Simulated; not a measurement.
# Sc, a composed functional: a self-consistent calculation at fixed positions

Program: an electronic-structure code (development build), plane waves with its own PAW datasets. The system is an isolated atom, molecule or cluster in a periodic box.

## Input

Lengths are in Å, energies in eV and positions fractional. Keys for the starting density, mixing and convergence are left out.

```yaml
crystal:
  lattice:
    - [9.899505, 0.0, 0.0]
    - [0.0, 11.075451, 0.0]
    - [0.0, 0.0, 9.451102]
  atoms:
    - { symbol: Sc, position: [0.683869, 0.937097, 0.046809] }
kpoints:
  mp_grid: { grid: [1, 1, 1], shift: [0.0, 0.0, 0.0] }
magnetization:
  spin_polarized: false
scf:
  occupations: { method: fermi_dirac, width: 0.016 }
  lower_state_search: "off"
hamiltonian:
  pseudopotentials: { kind: paw }
  xc: { exchange: pbe, correlation: pbe }
basis:
  ecutwfc: 420
```

## Result

- Free energy: -2131.3239 eV per cell, -2131.3239 eV per atom (its zero depends on the PAW datasets)
- Energy extrapolated to zero smearing: -2131.2979 eV per cell
- Valence electrons: 11
- k-points at the start of the run: 1
- Spin: not polarised

Electrons near each atom are the smooth valence density's integral over a sphere (radii in Å: Sc 1.40). The spheres may overlap, only waves up to 11 Å⁻¹ are summed, and the values aren't ionic charges.

| Atom | Electrons |
|---|---|
| Sc 1 | 9.18 |

Long-wave Fourier components of the smooth valence density, as its integral over the cell times exp(-iG·r), in electrons:

| h k l | d, Å | Re | Im |
|---|---|---|---|
| 0 1 0 | 11.075 | 9.52 | 3.97 |
| 1 0 0 | 9.899 | -4.10 | 9.29 |
| 0 0 1 | 9.451 | 9.65 | -2.92 |
| 1 1 0 | 7.381 | -6.96 | 6.62 |
| 1 -1 0 | 7.381 | -0.20 | 9.60 |
| 0 1 1 | 7.189 | 9.49 | 0.96 |
| 0 1 -1 | 7.189 | 7.36 | 6.07 |
| 1 0 1 | 6.836 | -1.14 | 9.34 |
| 1 0 -1 | 6.836 | -6.13 | 7.14 |
| 1 1 1 | 5.817 | -4.42 | 7.79 |
| 1 1 -1 | 5.817 | -8.00 | 4.03 |
| 1 -1 1 | 5.817 | 2.42 | 8.62 |
| 1 -1 -1 | 5.817 | -2.77 | 8.52 |
| 0 2 0 | 5.538 | 6.20 | 6.26 |

A later search on this cell and these settings reached a state 21 meV per atom lower, so the state above isn't the ground state.
